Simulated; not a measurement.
# Si4Os3Ru, PBE: a self-consistent calculation at fixed positions

Program: an electronic-structure code (development build), plane waves with its own PAW datasets. The cell is a crystal's, with a point defect. It was generated, and needn't be a real material.

## Input

Lengths are in Å, energies in eV and positions fractional. Keys for the starting density, mixing and convergence are left out.

```yaml
crystal:
  lattice:
    - [4.551414, -0.024462, 0.014499]
    - [-0.024462, 4.817687, 0.038704]
    - [0.014499, 0.038704, 4.593889]
  atoms:
    - { symbol: Si, position: [0.794236, 0.775949, 0.917721] }
    - { symbol: Si, position: [0.677832, 0.138819, 0.295131] }
    - { symbol: Si, position: [0.411034, 0.633651, 0.219903] }
    - { symbol: Si, position: [0.173409, 0.316675, 0.647911] }
    - { symbol: Os, position: [0.161629, 0.128484, 0.100446] }
    - { symbol: Os, position: [0.400387, 0.843168, 0.676038] }
    - { symbol: Os, position: [0.588819, 0.341133, 0.829545] }
    - { symbol: Ru, position: [0.889256, 0.638956, 0.31176] }
kpoints:
  mp_grid: { grid: [4, 4, 4], shift: [0.0, 0.0, 0.5] }
magnetization:
  spin_polarized: false
scf:
  occupations: { method: gaussian, width: 0.0543 }
  lower_state_search: "off"
hamiltonian:
  pseudopotentials: { kind: paw }
  xc: pbe
basis:
  ecutwfc: 420
```

## Result

- Free energy: -42572.6232 eV per cell, -5321.5779 eV per atom (its zero depends on the PAW datasets)
- Energy extrapolated to zero smearing: -42572.6201 eV per cell
- Valence electrons: 80
- k-points at the start of the run: 32
- Spin: not polarised

Electrons near each atom are the smooth valence density's integral over a sphere (radii in Å: Si 1.40, Os 1.40, Ru 1.40). The spheres may overlap, only waves up to 11 Å⁻¹ are summed, and the values aren't ionic charges.

| Atom | Electrons |
|---|---|
| Si 1 | 5.35 |
| Si 2 | 4.17 |
| Si 3 | 4.51 |
| Si 4 | 4.64 |
| Os 5 | 15.45 |
| Os 6 | 15.50 |
| Os 7 | 15.74 |
| Ru 8 | 16.02 |

Long-wave Fourier components of the smooth valence density, as its integral over the cell times exp(-iG·r), in electrons:

| h k l | d, Å | Re | Im |
|---|---|---|---|
| 0 1 0 | 4.817 | -0.10 | 0.89 |
| 0 0 1 | 4.593 | 6.10 | 1.39 |
| 1 0 0 | 4.551 | -5.53 | -2.02 |
| 0 1 1 | 3.352 | 6.74 | -12.2 |
| 1 -1 0 | 3.326 | 1.89 | -16.5 |
| 0 1 -1 | 3.297 | -0.44 | -16.3 |
| 1 1 0 | 3.291 | -4.25 | -12.2 |
| 1 0 1 | 3.244 | 3.36 | -25.5 |
| 1 0 -1 | 3.223 | -1.95 | 19.8 |
| 1 -1 -1 | 2.702 | 14.6 | 6.31 |
| 1 1 1 | 2.696 | 6.07 | 12.3 |
| 1 -1 1 | 2.685 | 6.27 | -13.4 |
| 1 1 -1 | 2.655 | 3.45 | -15.2 |
| 0 2 0 | 2.409 | -8.22 | -2.14 |

This state isn't known to be the ground state.
